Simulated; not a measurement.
# Zn4Ce2, PBE +U: a self-consistent calculation at fixed positions

Program: an electronic-structure code (development build), plane waves with its own PAW datasets. The cell matches entry 1524249 of the Crystallography Open Database, at 1.014 times its volume per atom.

## Input

Lengths are in Å, energies in eV and positions fractional. Keys for the starting density, mixing and convergence are left out.

```yaml
crystal:
  lattice:
    - [-2.32987648, 3.79289226, 3.77179831]
    - [2.32987648, -3.79289226, 3.77179831]
    - [2.32987648, 3.79289226, -3.77179831]
  atoms:
    - { symbol: Zn, position: [0.218, 0.16, 0.058] }
    - { symbol: Zn, position: [0.602, 0.16, 0.442] }
    - { symbol: Zn, position: [0.782, 0.84, 0.942] }
    - { symbol: Zn, position: [0.398, 0.84, 0.558] }
    - { symbol: Ce, position: [0.786, 0.536, 0.25] }
    - { symbol: Ce, position: [0.214, 0.464, 0.75] }
kpoints:
  mp_grid: { grid: [4, 5, 5], shift: [0.5, 0.0, 0.0] }
magnetization:
  spin_polarized: true
scf:
  occupations: { method: fermi_dirac }
hamiltonian:
  pseudopotentials: { kind: paw }
  xc: pbe
  hubbard:
    projectors: all-electron-ortho-atomic
    sites: [{ species: Ce, l: f, u_eff: 7.45 }]
basis:
  ecutwfc: 420
```

## Result

- Free energy: -26427.8371 eV per cell, -4404.6395 eV per atom (its zero depends on the PAW datasets)
- Energy extrapolated to zero smearing: -26427.7523 eV per cell
- Valence electrons: 72
- k-points at the start of the run: 50 (the crystal's symmetry wasn't imposed)
- Spin: collinear
- Total spin moment of the cell: about 2.4 μB

Electrons near each atom are the smooth valence density's integral over a sphere (radii in Å: Zn 1.40, Ce 1.40). The spheres may overlap, only waves up to 11 Å⁻¹ are summed, and the values aren't ionic charges. The spin moments are the program's own, from other spheres that don't overlap.

| Atom | Electrons | Spin moment, μB |
|---|---|---|
| Zn 1 | 11.30 | 0.01 |
| Zn 2 | 11.30 | 0.01 |
| Zn 3 | 11.30 | 0.01 |
| Zn 4 | 11.30 | 0.01 |
| Ce 5 | 9.30 | 1.04 |
| Ce 6 | 9.30 | 1.04 |

Long-wave Fourier components of the smooth valence density, as its integral over the cell times exp(-iG·r), in electrons:

| h k l | d, Å | Re | Im |
|---|---|---|---|
| 1 0 0 | 5.349 | -8.96 | 0.00 |
| 0 1 -1 | 5.349 | 8.97 | 0.00 |
| 0 1 0 | 3.964 | 7.72 | 0.00 |
| 1 0 -1 | 3.964 | 7.73 | 0.00 |
| 1 -1 1 | 3.793 | 15.7 | 0.00 |
| 1 1 -1 | 3.772 | -4.69 | 0.00 |
| 0 1 -2 | 2.741 | 20.2 | 0.00 |
| 1 0 1 | 2.741 | 20.2 | 0.00 |
| 1 -2 1 | 2.741 | 20.2 | 0.00 |
| 2 -1 0 | 2.741 | 20.2 | 0.00 |
| 1 1 0 | 2.735 | -13.6 | 0.00 |
| 0 2 -1 | 2.735 | 13.6 | 0.00 |
| 1 1 -2 | 2.735 | 13.6 | 0.00 |
| 2 0 -1 | 2.735 | -13.6 | 0.00 |

This state isn't known to be the ground state. An open f shell has many self-consistent states, and a run often ends in a higher one.
